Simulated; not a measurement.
# Ga4MgLi, PBE: a self-consistent calculation at fixed positions

Program: an electronic-structure code (development build), plane waves with its own PAW datasets. The cell is a known structure type with other elements put in, then strained and with its atoms displaced. It was generated, and needn't be a real material.

## Input

Lengths are in Å, energies in eV and positions fractional. Keys for the starting density, mixing and convergence are left out.

```yaml
crystal:
  lattice:
    - [4.288272, 0.002178, -0.000575]
    - [-2.14225, 3.712598, -0.000479]
    - [-0.000916, -0.00141, 6.828841]
  atoms:
    - { symbol: Ga, position: [0.68186, 0.337283, 0.231621] }
    - { symbol: Ga, position: [0.698407, 0.374415, 0.780308] }
    - { symbol: Ga, position: [0.346883, 0.664514, 0.311084] }
    - { symbol: Ga, position: [0.310821, 0.665015, 0.696139] }
    - { symbol: Mg, position: [0.017272, 0.057204, 0.986834] }
    - { symbol: Li, position: [0.022547, 0.970966, 0.518524] }
kpoints:
  mp_grid: { grid: [5, 5, 3], shift: [0.0, 0.0, 0.5] }
magnetization:
  spin_polarized: false
scf:
  occupations: { method: fermi_dirac }
  lower_state_search: "off"
hamiltonian:
  pseudopotentials: { kind: paw }
  xc: pbe
basis:
  ecutwfc: 420
```

## Result

- Free energy: -17261.4009 eV per cell, -2876.9001 eV per atom (its zero depends on the PAW datasets)
- Energy extrapolated to zero smearing: -17261.3667 eV per cell
- Valence electrons: 65
- k-points at the start of the run: 38
- Spin: not polarised

Electrons near each atom are the smooth valence density's integral over a sphere (radii in Å: Ga 1.40, Mg 1.40, Li 1.40). The spheres may overlap, only waves up to 11 Å⁻¹ are summed, and the values aren't ionic charges.

| Atom | Electrons |
|---|---|
| Ga 1 | 12.08 |
| Ga 2 | 12.13 |
| Ga 3 | 12.13 |
| Ga 4 | 12.18 |
| Mg 5 | 8.83 |
| Li 6 | 2.71 |

Long-wave Fourier components of the smooth valence density, as its integral over the cell times exp(-iG·r), in electrons:

| h k l | d, Å | Re | Im |
|---|---|---|---|
| 0 0 1 | 6.829 | 1.66 | 1.11 |
| 1 0 0 | 3.715 | -7.27 | -0.02 |
| 0 1 0 | 3.714 | -13.5 | -0.75 |
| 1 -1 0 | 3.712 | -11.1 | 1.06 |
| 0 0 2 | 3.414 | -23.8 | 2.82 |
| 1 0 -1 | 3.264 | 6.61 | 4.58 |
| 0 1 -1 | 3.263 | 7.93 | -10.0 |
| 1 0 1 | 3.263 | 8.46 | 11.5 |
| 0 1 1 | 3.262 | 5.11 | -11.9 |
| 1 -1 -1 | 3.261 | 5.84 | -5.90 |
| 1 -1 1 | 3.261 | 8.58 | -5.74 |
| 1 0 -2 | 2.515 | 20.6 | -3.78 |
| 0 1 -2 | 2.514 | 22.7 | 0.52 |
| 1 0 2 | 2.514 | 18.1 | -5.45 |

This state isn't known to be the ground state.
